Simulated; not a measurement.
# In2Cl6O, PBE: a self-consistent calculation at fixed positions

Program: an electronic-structure code (development build), plane waves with its own PAW datasets. The cell is a crystal's, with a point defect. It was generated, and needn't be a real material.

## Input

Lengths are in Å, energies in eV and positions fractional. Keys for the starting density, mixing and convergence are left out.

```yaml
crystal:
  lattice:
    - [6.476207, -0.003039, -0.009361]
    - [3.240765, -5.678363, 0.008747]
    - [2.112091, 0.013482, -6.108367]
  atoms:
    - { symbol: In, position: [0.17772, 0.673595, 0.03408] }
    - { symbol: In, position: [0.782966, 0.398787, 0.033301] }
    - { symbol: Cl, position: [0.206698, 0.019638, 0.751276] }
    - { symbol: Cl, position: [0.753982, 0.014269, 0.22985] }
    - { symbol: Cl, position: [0.964604, 0.64212, 0.736696] }
    - { symbol: Cl, position: [0.385249, 0.688465, 0.231236] }
    - { symbol: Cl, position: [0.046034, 0.363607, 0.25821] }
    - { symbol: Cl, position: [0.563946, 0.375715, 0.769224] }
    - { symbol: O, position: [0.688419, 0.718392, 0.428933] }
kpoints:
  mp_grid: { grid: [4, 3, 3], shift: [0.5, 0.0, 0.0] }
magnetization:
  spin_polarized: false
scf:
  occupations: { method: fermi_dirac }
  lower_state_search: "off"
hamiltonian:
  pseudopotentials: { kind: paw }
  xc: pbe
basis:
  ecutwfc: 420
```

## Result

- Free energy: -18241.1171 eV per cell, -2026.7908 eV per atom (its zero depends on the PAW datasets)
- Energy extrapolated to zero smearing: -18240.9955 eV per cell
- Valence electrons: 74
- k-points at the start of the run: 18
- Spin: not polarised

Electrons near each atom are the smooth valence density's integral over a sphere (radii in Å: In 1.40, Cl 1.28, O 0.95). The spheres may overlap, only waves up to 11 Å⁻¹ are summed, and the values aren't ionic charges.

| Atom | Electrons |
|---|---|
| In 1 | 11.51 |
| In 2 | 11.33 |
| Cl 3 | 6.11 |
| Cl 4 | 6.13 |
| Cl 5 | 6.13 |
| Cl 6 | 6.38 |
| Cl 7 | 6.15 |
| Cl 8 | 6.18 |
| O 9 | 5.22 |

Long-wave Fourier components of the smooth valence density, as its integral over the cell times exp(-iG·r), in electrons:

| h k l | d, Å | Re | Im |
|---|---|---|---|
| 0 0 1 | 6.105 | 17.7 | -6.60 |
| 0 1 0 | 5.677 | -16.6 | 8.75 |
| 1 1 0 | 5.391 | 8.52 | -4.06 |
| 1 0 0 | 5.380 | 7.79 | 4.22 |
| 1 0 1 | 4.785 | 10.8 | -3.21 |
| 1 1 1 | 4.778 | 14.3 | 2.56 |
| 0 1 -1 | 4.167 | -13.5 | -3.44 |
| 0 1 1 | 4.147 | -6.82 | -0.49 |
| 1 1 -1 | 3.565 | 14.7 | 1.51 |
| 1 0 -1 | 3.556 | 1.80 | -3.03 |
| 1 2 0 | 3.222 | -11.3 | 1.99 |
| 1 -1 0 | 3.215 | -11.0 | -3.74 |
| 2 1 1 | 3.185 | 8.01 | -2.10 |
| 1 -1 1 | 3.077 | 2.63 | 0.00 |

This state isn't known to be the ground state.
